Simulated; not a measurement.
# InNSc3, r2SCAN: a self-consistent calculation at fixed positions

Program: an electronic-structure code (development build), plane waves with its own PAW datasets. The cell is strained, with displaced atoms. It was generated, and needn't be a real material.

## Input

Lengths are in Å, energies in eV and positions fractional. Keys for the starting density, mixing and convergence are left out.

```yaml
crystal:
  lattice:
    - [4.434541, 0.034787, -0.046552]
    - [0.034787, 4.441975, 0.043496]
    - [-0.046552, 0.043496, 4.509161]
  atoms:
    - { symbol: In, position: [0.992059, 0.997947, 0.998113] }
    - { symbol: "N", position: [0.502172, 0.492803, 0.490484] }
    - { symbol: Sc, position: [0.50501, 0.498523, 0.991794] }
    - { symbol: Sc, position: [0.000953, 0.503788, 0.493545] }
    - { symbol: Sc, position: [0.497289, 0.998653, 0.506247] }
kpoints:
  mp_grid: { grid: [4, 4, 4], shift: [0.0, 0.0, 0.5] }
magnetization:
  spin_polarized: false
scf:
  occupations: { method: cold, width: 0.0269 }
  lower_state_search: "off"
hamiltonian:
  pseudopotentials: { kind: paw }
  xc: r2scan
basis:
  ecutwfc: 500
```

## Result

- Free energy: -12424.7543 eV per cell, -2484.9509 eV per atom (its zero depends on the PAW datasets)
- Energy extrapolated to zero smearing: -12424.7543 eV per cell
- Valence electrons: 51
- k-points at the start of the run: 32
- Spin: not polarised

Electrons near each atom are the smooth valence density's integral over a sphere (radii in Å: In 1.40, N 1.02, Sc 1.40). The spheres may overlap, only waves up to 11 Å⁻¹ are summed, and the values aren't ionic charges.

| Atom | Electrons |
|---|---|
| In 1 | 11.68 |
| N 2 | 4.95 |
| Sc 3 | 9.64 |
| Sc 4 | 9.68 |
| Sc 5 | 9.67 |

Long-wave Fourier components of the smooth valence density, as the integral over the cell of the density times exp(-iG·r), in electrons:

| h k l | d, Å | Re | Im |
|---|---|---|---|
| 0 0 1 | 4.508 | -2.50 | 0.29 |
| 0 1 0 | 4.441 | -2.50 | 0.13 |
| 1 0 0 | 4.433 | -2.51 | 0.63 |
| 0 1 1 | 3.195 | 5.04 | 0.50 |
| 1 0 -1 | 3.195 | 5.06 | 1.27 |
| 1 1 0 | 3.163 | 4.98 | 0.50 |
| 0 1 -1 | 3.133 | 4.96 | -0.50 |
| 1 0 1 | 3.128 | 4.94 | 0.15 |
| 1 -1 0 | 3.113 | 4.92 | -0.36 |
| 1 -1 -1 | 2.596 | 20.0 | 0.16 |
| 1 1 -1 | 2.590 | 19.9 | -0.02 |
| 1 1 1 | 2.588 | 19.9 | 0.35 |
| 1 -1 1 | 2.528 | 19.4 | 0.51 |
| 0 0 2 | 2.254 | 22.3 | 0.94 |

This state isn't known to be the ground state.
